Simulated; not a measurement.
# O4Ag2Na6, r2SCAN: a self-consistent calculation at fixed positions

Program: an electronic-structure code (development build), plane waves with its own PAW datasets. The cell is strained, with displaced atoms. It was generated, and needn't be a real material.

## Input

Lengths are in Å, energies in eV and positions fractional. Keys for the starting density, mixing and convergence are left out.

```yaml
crystal:
  lattice:
    - [0.093334, 0.023553, 5.739145]
    - [5.297999, -0.067147, 0.086082]
    - [2.535308, 5.42127, -2.804849]
  atoms:
    - { symbol: O, position: [0.137517, 0.148026, 0.279979] }
    - { symbol: O, position: [0.851837, 0.89753, 0.709048] }
    - { symbol: O, position: [0.355595, 0.373151, 0.741281] }
    - { symbol: O, position: [0.617511, 0.594851, 0.267627] }
    - { symbol: Ag, position: [0.034071, 0.982268, 0.031966] }
    - { symbol: Ag, position: [0.46782, 0.009548, 0.983825] }
    - { symbol: Na, position: [0.464068, 0.757901, 0.454447] }
    - { symbol: Na, position: [0.041344, 0.232429, 0.55586] }
    - { symbol: Na, position: [0.489349, 0.260011, 0.512981] }
    - { symbol: Na, position: [0.983503, 0.744184, 0.492908] }
    - { symbol: Na, position: [0.240379, 0.489706, 0.008608] }
    - { symbol: Na, position: [0.732065, 0.511276, 0.986696] }
kpoints:
  mp_grid: { grid: [4, 4, 4], shift: [0.0, 0.5, 0.0] }
magnetization:
  spin_polarized: false
scf:
  occupations: { method: fermi_dirac }
  lower_state_search: "off"
hamiltonian:
  pseudopotentials: { kind: paw }
  xc: r2scan
basis:
  ecutwfc: 500
```

## Result

- Free energy: -26416.0902 eV per cell, -2201.3409 eV per atom (its zero depends on the PAW datasets)
- Energy extrapolated to zero smearing: -26416.0902 eV per cell
- Valence electrons: 116
- k-points at the start of the run: 32
- Spin: not polarised

Electrons near each atom are the smooth valence density's integral over a sphere (radii in Å: O 0.95, Ag 1.40, Na 1.40). The spheres may overlap, only waves up to 11 Å⁻¹ are summed, and the values aren't ionic charges.

| Atom | Electrons |
|---|---|
| O 1 | 5.66 |
| O 2 | 5.61 |
| O 3 | 5.76 |
| O 4 | 5.63 |
| Ag 5 | 18.29 |
| Ag 6 | 18.52 |
| Na 7 | 8.58 |
| Na 8 | 8.72 |
| Na 9 | 8.63 |
| Na 10 | 8.49 |
| Na 11 | 8.49 |
| Na 12 | 8.39 |

Long-wave Fourier components of the smooth valence density, as its integral over the cell times exp(-iG·r), in electrons:

| h k l | d, Å | Re | Im |
|---|---|---|---|
| 0 0 1 | 5.465 | 14.1 | -0.71 |
| 1 0 0 | 5.098 | -1.15 | -10.6 |
| 1 0 -1 | 5.062 | 0.17 | -3.20 |
| 0 1 0 | 4.813 | 16.2 | -1.07 |
| 0 1 1 | 4.719 | 20.0 | 0.69 |
| 1 1 0 | 3.956 | -2.04 | -3.31 |
| 1 -1 -1 | 3.829 | -2.17 | -4.46 |
| 1 1 -1 | 3.224 | 18.0 | 1.17 |
| 1 1 1 | 3.185 | -17.4 | -9.35 |
| 1 -1 0 | 3.172 | 21.8 | -6.65 |
| 1 -1 -2 | 3.101 | -17.2 | -1.54 |
| 1 0 1 | 3.088 | -2.36 | -3.28 |
| 1 0 -2 | 3.064 | 0.18 | 7.57 |
| 0 1 -1 | 3.037 | 5.67 | 0.25 |

This state isn't known to be the ground state.
